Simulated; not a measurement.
# Y2P2, PBE: a self-consistent calculation at fixed positions

Program: an electronic-structure code (development build), plane waves with its own PAW datasets. The cell is strained, with displaced atoms. It was generated, and needn't be a real material.

## Input

Lengths are in Å, energies in eV and positions fractional. Keys for the starting density, mixing and convergence are left out.

```yaml
crystal:
  lattice:
    - [-2.894533, 0.02228, 2.866698]
    - [2.852836, 0.034519, 2.825]
    - [0.012239, 5.425181, 0.0568]
  atoms:
    - { symbol: "Y", position: [0.985399, 0.022022, 0.515084] }
    - { symbol: "Y", position: [0.509933, 0.462598, 0.988433] }
    - { symbol: P, position: [0.064696, 0.015376, 0.024893] }
    - { symbol: P, position: [0.550748, 0.507067, 0.531553] }
kpoints:
  mp_grid: { grid: [5, 5, 4], shift: [0.5, 0.0, 0.5] }
magnetization:
  spin_polarized: false
scf:
  occupations: { method: fermi_dirac }
  lower_state_search: "off"
hamiltonian:
  pseudopotentials: { kind: paw }
  xc: pbe
basis:
  ecutwfc: 420
```

## Result

- Free energy: -9214.5319 eV per cell, -2303.6330 eV per atom (its zero depends on the PAW datasets)
- Energy extrapolated to zero smearing: -9214.5300 eV per cell
- Valence electrons: 32
- k-points at the start of the run: 50
- Spin: not polarised

Electrons near each atom are the smooth valence density's integral over a sphere (radii in Å: Y 1.40, P 1.39). The spheres may overlap, only waves up to 11 Å⁻¹ are summed, and the values aren't ionic charges.

| Atom | Electrons |
|---|---|
| Y 1 | 8.95 |
| Y 2 | 9.02 |
| P 3 | 4.70 |
| P 4 | 4.74 |

Long-wave Fourier components of the smooth valence density, as its integral over the cell times exp(-iG·r), in electrons:

| h k l | d, Å | Re | Im |
|---|---|---|---|
| 0 0 1 | 5.424 | 0.06 | 1.58 |
| 1 0 0 | 4.074 | -0.12 | 0.84 |
| 0 1 0 | 4.014 | 0.09 | -2.78 |
| 1 0 1 | 3.275 | -7.75 | -2.42 |
| 0 1 1 | 3.254 | -6.78 | -1.54 |
| 1 0 -1 | 3.240 | -6.98 | -1.12 |
| 0 1 -1 | 3.200 | -6.97 | -0.20 |
| 1 -1 0 | 2.873 | 12.9 | -1.35 |
| 1 1 0 | 2.845 | 12.7 | -0.83 |
| 0 0 2 | 2.712 | 11.7 | -1.26 |
| 1 -1 -1 | 2.544 | -0.05 | -2.98 |
| 1 1 1 | 2.541 | -0.17 | 1.55 |
| 1 -1 1 | 2.534 | -0.01 | -1.46 |
| 1 1 -1 | 2.499 | -0.12 | -0.03 |

This state isn't known to be the ground state.
